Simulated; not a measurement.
# PtHfTe3, PBE: a self-consistent calculation at fixed positions

Program: an electronic-structure code (development build), plane waves with its own PAW datasets. The cell is a known structure type with other elements put in, then strained and with its atoms displaced. It was generated, and needn't be a real material.

## Input

Lengths are in Å, energies in eV and positions fractional. Keys for the starting density, mixing and convergence are left out.

```yaml
crystal:
  lattice:
    - [3.471093, 6.060075, -0.001389]
    - [-3.491389, 6.071793, 0.012182]
    - [-0.013685, 0.006284, 7.050119]
  atoms:
    - { symbol: Pt, position: [0.342749, 0.352984, 0.481702] }
    - { symbol: Hf, position: [0.026542, 0.947953, 0.35117] }
    - { symbol: Te, position: [0.020021, 0.616517, 0.209678] }
    - { symbol: Te, position: [0.367198, 0.976228, 0.255956] }
    - { symbol: Te, position: [0.665253, 0.353064, 0.227225] }
kpoints:
  mp_grid: { grid: [3, 3, 3], shift: [0.0, 0.0, 0.0] }
magnetization:
  spin_polarized: false
scf:
  occupations: { method: fermi_dirac }
  lower_state_search: "off"
hamiltonian:
  pseudopotentials: { kind: paw }
  xc: pbe
basis:
  ecutwfc: 420
```

## Result

- Free energy: -49181.4407 eV per cell, -9836.2881 eV per atom (its zero depends on the PAW datasets)
- Energy extrapolated to zero smearing: -49181.3545 eV per cell
- Valence electrons: 92
- k-points at the start of the run: 14
- Spin: not polarised

Electrons near each atom are the smooth valence density's integral over a sphere (radii in Å: Pt 1.40, Hf 1.40, Te 1.40). The spheres may overlap, only waves up to 11 Å⁻¹ are summed, and the values aren't ionic charges.

| Atom | Electrons |
|---|---|
| Pt 1 | 16.64 |
| Hf 2 | 24.01 |
| Te 3 | 14.13 |
| Te 4 | 14.11 |
| Te 5 | 13.99 |

Long-wave Fourier components of the smooth valence density, as its integral over the cell times exp(-iG·r), in electrons:

| h k l | d, Å | Re | Im |
|---|---|---|---|
| 0 0 1 | 7.050 | -25.1 | -63.4 |
| 1 1 0 | 6.066 | 14.4 | 15.8 |
| 0 1 0 | 6.047 | 7.27 | -4.90 |
| 1 0 0 | 6.030 | 11.3 | -17.1 |
| 1 1 1 | 4.602 | -5.87 | -26.8 |
| 0 1 1 | 4.600 | -2.75 | -3.46 |
| 1 1 -1 | 4.594 | -9.29 | 1.19 |
| 1 0 -1 | 4.588 | 2.44 | 28.9 |
| 0 1 -1 | 4.580 | -11.3 | 19.2 |
| 1 0 1 | 4.577 | -6.41 | 1.89 |
| 0 0 2 | 3.525 | -23.8 | 14.1 |
| 1 2 0 | 3.502 | 16.3 | -22.8 |
| 2 1 0 | 3.492 | 17.9 | 25.6 |
| 1 -1 0 | 3.481 | 7.81 | -30.6 |

This state isn't known to be the ground state.
